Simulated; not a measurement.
# Ni2Ti2O6, PBE +U: a self-consistent calculation at fixed positions

Program: an electronic-structure code (development build), plane waves with its own PAW datasets. The cell is a known structure type with other elements put in, at an estimated volume. It was generated, and needn't be a real material.

## Input

Lengths are in Å, energies in eV and positions fractional. Keys for the starting density, mixing and convergence are left out.

```yaml
crystal:
  lattice:
    - [2.29211526, -4.43615273, 0.0]
    - [2.29211526, -1.62591801, -4.1274511]
    - [5.43890473, 0.0, 0.0]
  atoms:
    - { symbol: Ni, position: [0.642, 0.642, 0.074], spin: 2.0 }
    - { symbol: Ni, position: [0.358, 0.358, 0.926], spin: -2.0 }
    - { symbol: Ti, position: [0.858, 0.858, 0.426], spin: 1.0 }
    - { symbol: Ti, position: [0.142, 0.142, 0.574], spin: -1.0 }
    - { symbol: O, position: [0.055, 0.75, 0.75] }
    - { symbol: O, position: [0.445, 0.055, 0.75] }
    - { symbol: O, position: [0.75, 0.445, 0.75] }
    - { symbol: O, position: [0.945, 0.25, 0.25] }
    - { symbol: O, position: [0.555, 0.945, 0.25] }
    - { symbol: O, position: [0.25, 0.555, 0.25] }
kpoints:
  mp_grid: { grid: [4, 4, 4], shift: [0.0, 0.0, 0.5] }
magnetization:
  spin_polarized: true
scf:
  occupations: { method: fermi_dirac }
hamiltonian:
  pseudopotentials: { kind: paw }
  xc: pbe
  hubbard:
    projectors: all-electron-ortho-atomic
    sites:
      - { species: Ni, l: d, u_eff: 2.14 }
      - { species: Ti, l: d, u_eff: 3.02 }
basis:
  ecutwfc: 420
```

## Result

- Free energy: -20082.5867 eV per cell, -2008.2587 eV per atom (its zero depends on the PAW datasets)
- Energy extrapolated to zero smearing: -20082.5867 eV per cell
- Valence electrons: 96
- k-points at the start of the run: 32 (the crystal's symmetry wasn't imposed)
- Spin: collinear
- Total spin moment of the cell: about 0.0 μB

Electrons near each atom are the smooth valence density's integral over a sphere (radii in Å: Ni 1.38, Ti 1.40, O 0.95). The spheres may overlap, only waves up to 11 Å⁻¹ are summed, and the values aren't ionic charges. The spin moments are the program's own, from other spheres that don't overlap.

| Atom | Electrons | Spin moment, μB |
|---|---|---|
| Ni 1 | 18.01 | 1.53 |
| Ni 2 | 18.01 | -1.53 |
| Ti 3 | 11.66 | -0.02 |
| Ti 4 | 11.66 | 0.02 |
| O 5 | 5.76 | -0.01 |
| O 6 | 5.76 | -0.01 |
| O 7 | 5.76 | -0.01 |
| O 8 | 5.76 | 0.01 |
| O 9 | 5.76 | 0.01 |
| O 10 | 5.76 | 0.01 |

Long-wave Fourier components of the smooth valence density, as its integral over the cell times exp(-iG·r), in electrons:

| h k l | d, Å | Re | Im |
|---|---|---|---|
| 0 0 1 | 4.612 | 11.4 | 0.00 |
| 0 1 0 | 4.128 | -8.10 | 0.00 |
| 1 0 0 | 4.127 | -8.10 | 0.00 |
| 1 1 1 | 4.127 | -8.10 | 0.00 |
| 1 1 0 | 3.667 | -12.8 | 0.00 |
| 0 1 1 | 3.667 | -12.8 | 0.00 |
| 1 0 1 | 3.667 | -12.8 | 0.00 |
| 0 1 -1 | 2.701 | -32.5 | 0.00 |
| 1 0 -1 | 2.701 | -32.5 | 0.00 |
| 1 1 2 | 2.701 | -32.5 | 0.00 |
| 1 -1 0 | 2.497 | 25.3 | 0.00 |
| 1 2 1 | 2.497 | 25.3 | 0.00 |
| 2 1 1 | 2.497 | 25.3 | 0.00 |
| 1 1 -1 | 2.331 | 2.97 | 0.00 |

This state isn't known to be the ground state.
